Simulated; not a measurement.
# N2, a composed functional: a self-consistent calculation at fixed positions

Program: an electronic-structure code (development build), plane waves with its own PAW datasets. The system is an isolated atom, molecule or cluster in a periodic box.

## Input

Lengths are in Å, energies in eV and positions fractional. Keys for the starting density, mixing and convergence are left out.

```yaml
crystal:
  lattice:
    - [11.122395, 0.0, 0.0]
    - [0.0, 11.122395, 0.0]
    - [0.0, 0.0, 11.122395]
  atoms:
    - { symbol: "N", position: [0.5, 0.5, 0.430253171], spin: 2.0 }
    - { symbol: "N", position: [0.5, 0.5, 0.569746829] }
kpoints:
  mp_grid: { grid: [1, 1, 1], shift: [0.0, 0.0, 0.0] }
magnetization:
  spin_polarized: true
scf:
  occupations: { method: gaussian, width: 0.0201 }
hamiltonian:
  pseudopotentials: { kind: paw }
  xc: { exchange: r2scan, correlation: pbe }
basis:
  ecutwfc: 500
```

## Result

- Free energy: -763.7259 eV per cell, -381.8630 eV per atom (its zero depends on the PAW datasets)
- Energy extrapolated to zero smearing: -763.7259 eV per cell
- Valence electrons: 10
- k-points at the start of the run: 1
- Spin: collinear
- Total spin moment of the cell: about 0.0 μB

Electrons near each atom are the smooth valence density's integral over a sphere (radii in Å: N 1.02). The spheres may overlap, only waves up to 11 Å⁻¹ are summed, and the values aren't ionic charges. The spin moments are the program's own, from other spheres that don't overlap.

| Atom | Electrons | Spin moment, μB |
|---|---|---|
| N 1 | 4.37 | 0.85 |
| N 2 | 4.37 | -0.85 |

Long-wave Fourier components of the smooth valence density, as its integral over the cell times exp(-iG·r), in electrons:

| h k l | d, Å | Re | Im |
|---|---|---|---|
| 0 0 1 | 11.122 | -8.71 | 0.00 |
| 0 1 0 | 11.122 | -9.65 | 0.00 |
| 1 0 0 | 11.122 | -9.65 | 0.00 |
| 0 1 1 | 7.865 | 8.41 | 0.00 |
| 0 1 -1 | 7.865 | 8.41 | 0.00 |
| 1 0 1 | 7.865 | 8.41 | 0.00 |
| 1 0 -1 | 7.865 | 8.41 | 0.00 |
| 1 1 0 | 7.865 | 9.32 | 0.00 |
| 1 -1 0 | 7.865 | 9.32 | 0.00 |
| 1 1 1 | 6.421 | -8.12 | 0.00 |
| 1 1 -1 | 6.421 | -8.12 | 0.00 |
| 1 -1 1 | 6.421 | -8.12 | 0.00 |
| 1 -1 -1 | 6.421 | -8.12 | 0.00 |
| 0 0 2 | 5.561 | 5.49 | 0.00 |

This state isn't known to be the ground state.
